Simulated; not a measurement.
# Ta2O5, PBE with spin-orbit coupling: a self-consistent calculation at fixed positions

Program: an electronic-structure code (development build), plane waves with its own PAW datasets. The cell is strained, with displaced atoms. It was generated, and needn't be a real material.

## Input

Lengths are in Å, energies in eV and positions fractional. Keys for the starting density, mixing and convergence are left out.

```yaml
crystal:
  lattice:
    - [2.5183824, 2.34029415, 0.00512636]
    - [2.58153007, -2.41051168, 0.03028995]
    - [1.74669431, 0.00520867, -5.27664427]
  atoms:
    - { symbol: Ta, position: [0.21197553, 0.23005142, 0.74117629] }
    - { symbol: Ta, position: [0.81494056, 0.80319513, 0.29128724] }
    - { symbol: O, position: [0.35829777, 0.04714747, 0.07557531] }
    - { symbol: O, position: [0.96015025, 0.65689856, 0.9339627] }
    - { symbol: O, position: [0.77036558, 0.42518872, 0.65592119] }
    - { symbol: O, position: [0.54505507, 0.22458864, 0.31920276] }
    - { symbol: O, position: [0.19887972, 0.83089456, 0.49550899] }
kpoints:
  mp_grid: { grid: [5, 5, 4], shift: [0.5, 0.5, 0.5] }
magnetization:
  noncollinear: true
  spin_orbit: true
scf:
  occupations: { method: fermi_dirac, width: 0.0297 }
hamiltonian:
  pseudopotentials: { kind: paw_fr }
  xc: pbe
basis:
  ecutwfc: 420
```

## Result

- Free energy: -22745.1076 eV per cell, -3249.3011 eV per atom (its zero depends on the PAW datasets)
- Energy extrapolated to zero smearing: -22745.1076 eV per cell
- Valence electrons: 56
- k-points at the start of the run: 50
- Spin: spinor wavefunctions, with every site's spin moment under 0.01 μB

Electrons near each atom are the smooth valence density's integral over a sphere (radii in Å: Ta 1.40, O 0.95). The spheres may overlap, only waves up to 11 Å⁻¹ are summed, and the values aren't ionic charges.

| Atom | Electrons |
|---|---|
| Ta 1 | 12.15 |
| Ta 2 | 12.30 |
| O 3 | 5.83 |
| O 4 | 5.78 |
| O 5 | 6.05 |
| O 6 | 5.99 |
| O 7 | 5.94 |

Long-wave Fourier components of the smooth valence density, as its integral over the cell times exp(-iG·r), in electrons:

| h k l | d, Å | Re | Im |
|---|---|---|---|
| 0 0 1 | 5.288 | -3.94 | -0.56 |
| 0 1 0 | 3.444 | 4.08 | -0.41 |
| 1 0 0 | 3.345 | 3.77 | -1.38 |
| 0 1 1 | 3.212 | 9.39 | -8.49 |
| 1 0 1 | 3.158 | 8.58 | 4.43 |
| 0 0 2 | 2.644 | -5.13 | 1.41 |
| 0 1 -1 | 2.643 | -5.96 | 7.77 |
| 1 0 -1 | 2.583 | -5.05 | -7.69 |
| 1 1 1 | 2.518 | 0.49 | 0.49 |
| 1 1 0 | 2.426 | -8.57 | 1.47 |
| 1 -1 0 | 2.375 | 0.59 | -16.1 |
| 0 1 2 | 2.350 | -3.46 | 8.55 |
| 1 0 2 | 2.340 | -1.33 | -3.79 |
| 1 -1 1 | 2.175 | -0.76 | -0.32 |

This state isn't known to be the ground state.
